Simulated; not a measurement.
# Be2O4H4, Hartree-Fock: a self-consistent calculation at fixed positions

Program: an electronic-structure code (development build), plane waves with its own PAW datasets. The cell is a known structure type with other elements put in, at an estimated volume. It was generated, and needn't be a real material.

## Input

Lengths are in Å, energies in eV and positions fractional. Keys for the starting density, mixing and convergence are left out.

```yaml
crystal:
  lattice:
    - [2.793728, 0.0, 0.0]
    - [1.396864, -5.020862, 0.0]
    - [0.0, 0.0, -4.982849]
  atoms:
    - { symbol: Be, position: [0.182, 0.636, 0.75] }
    - { symbol: Be, position: [0.818, 0.364, 0.25] }
    - { symbol: O, position: [0.5583, 0.8834, 0.7466] }
    - { symbol: O, position: [0.4417, 0.1166, 0.2466] }
    - { symbol: O, position: [0.7994, 0.4012, 0.8033] }
    - { symbol: O, position: [0.2006, 0.5988, 0.3033] }
    - { symbol: H, position: [0.5058, 0.9884, 0.5882] }
    - { symbol: H, position: [0.4942, 0.0116, 0.0882] }
    - { symbol: H, position: [0.9001, 0.1998, 0.8086] }
    - { symbol: H, position: [0.0999, 0.8002, 0.3086] }
kpoints:
  mp_grid: { grid: [5, 2, 2], shift: [0, 0, 0] }
magnetization:
  spin_polarized: false
scf:
  occupations: { method: fermi_dirac }
hamiltonian:
  pseudopotentials: { kind: paw }
  xc: hf
basis:
  ecutwfc: 420
```

## Result

The hybrid ran on the mesh above. Its free energy and density were then corrected to a 7×4×4 mesh, by adding the change that a PBE run showed between the two meshes.

- Free energy: -2483.7427 eV per cell, -248.3743 eV per atom (its zero depends on the PAW datasets)
- Valence electrons: 32
- k-points at the start of the run: 12
- Spin: not polarised

Electrons near each atom are the smooth valence density's integral over a sphere (radii in Å: Be 1.31, O 0.95, H 0.66). The spheres may overlap, only waves up to 11 Å⁻¹ are summed, and the values aren't ionic charges.

| Atom | Electrons |
|---|---|
| Be 1 | 2.23 |
| Be 2 | 2.23 |
| O 3 | 6.01 |
| O 4 | 6.01 |
| O 5 | 5.94 |
| O 6 | 5.94 |
| H 7 | 1.12 |
| H 8 | 1.12 |
| H 9 | 0.94 |
| H 10 | 0.94 |

Long-wave Fourier components of the smooth valence density, as its integral over the cell times exp(-iG·r), in electrons:

| h k l | d, Å | Re | Im |
|---|---|---|---|
| 0 1 0 | 5.021 | -0.28 | 0.00 |
| 0 1 1 | 3.537 | -1.13 | -2.63 |
| 0 1 -1 | 3.537 | 1.13 | -2.63 |
| 1 0 0 | 2.692 | -5.43 | 0.00 |
| 1 1 0 | 2.692 | -5.43 | 0.00 |
| 0 2 0 | 2.510 | 3.60 | 0.00 |
| 0 0 2 | 2.491 | -15.0 | 4.33 |
| 1 0 1 | 2.368 | -9.70 | 2.42 |
| 1 0 -1 | 2.368 | 9.70 | 2.42 |
| 1 1 1 | 2.368 | 9.70 | -2.42 |
| 1 1 -1 | 2.368 | -9.70 | -2.42 |
| 0 2 1 | 2.242 | -13.2 | 1.85 |
| 0 2 -1 | 2.242 | 13.2 | 1.85 |
| 0 1 2 | 2.232 | -0.50 | -4.29 |

This state isn't known to be the ground state.
